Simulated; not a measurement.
# AuPdTe2Cl6, a composed functional: a self-consistent calculation at fixed positions

Program: an electronic-structure code (development build), plane waves with its own PAW datasets. The cell is a known structure type with other elements put in, at an estimated volume. It was generated, and needn't be a real material.

## Input

Lengths are in Å, energies in eV and positions fractional. Keys for the starting density, mixing and convergence are left out.

```yaml
crystal:
  lattice:
    - [0.0, 7.17814023, 0.0]
    - [7.17814023, 0.0, 0.0]
    - [3.58907062, 3.58907062, -5.35442563]
  atoms:
    - { symbol: Au, position: [0.0, 0.0, 0.0] }
    - { symbol: Pd, position: [0.5, 0.5, 0.0] }
    - { symbol: Te, position: [0.75, 0.25, 0.5] }
    - { symbol: Te, position: [0.25, 0.75, 0.5] }
    - { symbol: Cl, position: [0.285, 0.285, 0.43] }
    - { symbol: Cl, position: [0.715, 0.715, 0.57] }
    - { symbol: Cl, position: [0.22, 0.22, 0.0] }
    - { symbol: Cl, position: [0.22, 0.78, 0.0] }
    - { symbol: Cl, position: [0.78, 0.78, 0.0] }
    - { symbol: Cl, position: [0.78, 0.22, 0.0] }
kpoints:
  mp_grid: { grid: [3, 3, 4], shift: [0.5, 0.5, 0.0] }
magnetization:
  spin_polarized: false
scf:
  occupations: { method: gaussian, width: 0.0127 }
  lower_state_search: "off"
hamiltonian:
  pseudopotentials: { kind: paw }
  xc: { exchange: b88, correlation: lyp }
basis:
  ecutwfc: 420
```

## Result

- Free energy: -40663.4355 eV per cell, -4066.3436 eV per atom (its zero depends on the PAW datasets)
- Energy extrapolated to zero smearing: -40663.4340 eV per cell
- Valence electrons: 111
- k-points at the start of the run: 14
- Spin: not polarised

Electrons near each atom are the smooth valence density's integral over a sphere (radii in Å: Au 1.40, Pd 1.40, Te 1.40, Cl 1.28). The spheres may overlap, only waves up to 11 Å⁻¹ are summed, and the values aren't ionic charges.

| Atom | Electrons |
|---|---|
| Au 1 | 18.23 |
| Pd 2 | 17.12 |
| Te 3 | 13.70 |
| Te 4 | 13.70 |
| Cl 5 | 6.15 |
| Cl 6 | 6.15 |
| Cl 7 | 6.25 |
| Cl 8 | 6.25 |
| Cl 9 | 6.25 |
| Cl 10 | 6.25 |

Long-wave Fourier components of the smooth valence density, as its integral over the cell times exp(-iG·r), in electrons:

| h k l | d, Å | Re | Im |
|---|---|---|---|
| 0 1 0 | 5.963 | 2.43 | 0.00 |
| 0 1 1 | 5.963 | 2.43 | 0.00 |
| 1 0 0 | 5.963 | 2.43 | 0.00 |
| 1 0 1 | 5.963 | 2.43 | 0.00 |
| 0 0 1 | 5.354 | 17.6 | 0.00 |
| 1 1 1 | 5.076 | 17.0 | 0.00 |
| 1 -1 0 | 5.076 | 17.0 | 0.00 |
| 1 1 0 | 3.684 | 40.9 | 0.00 |
| 1 1 2 | 3.684 | 40.9 | 0.00 |
| 1 -1 1 | 3.684 | 40.9 | 0.00 |
| 1 -1 -1 | 3.684 | 40.9 | 0.00 |
| 0 2 1 | 3.589 | 40.2 | 0.00 |
| 2 0 1 | 3.589 | 40.2 | 0.00 |
| 0 1 2 | 3.196 | 7.51 | 0.00 |

This state isn't known to be the ground state.
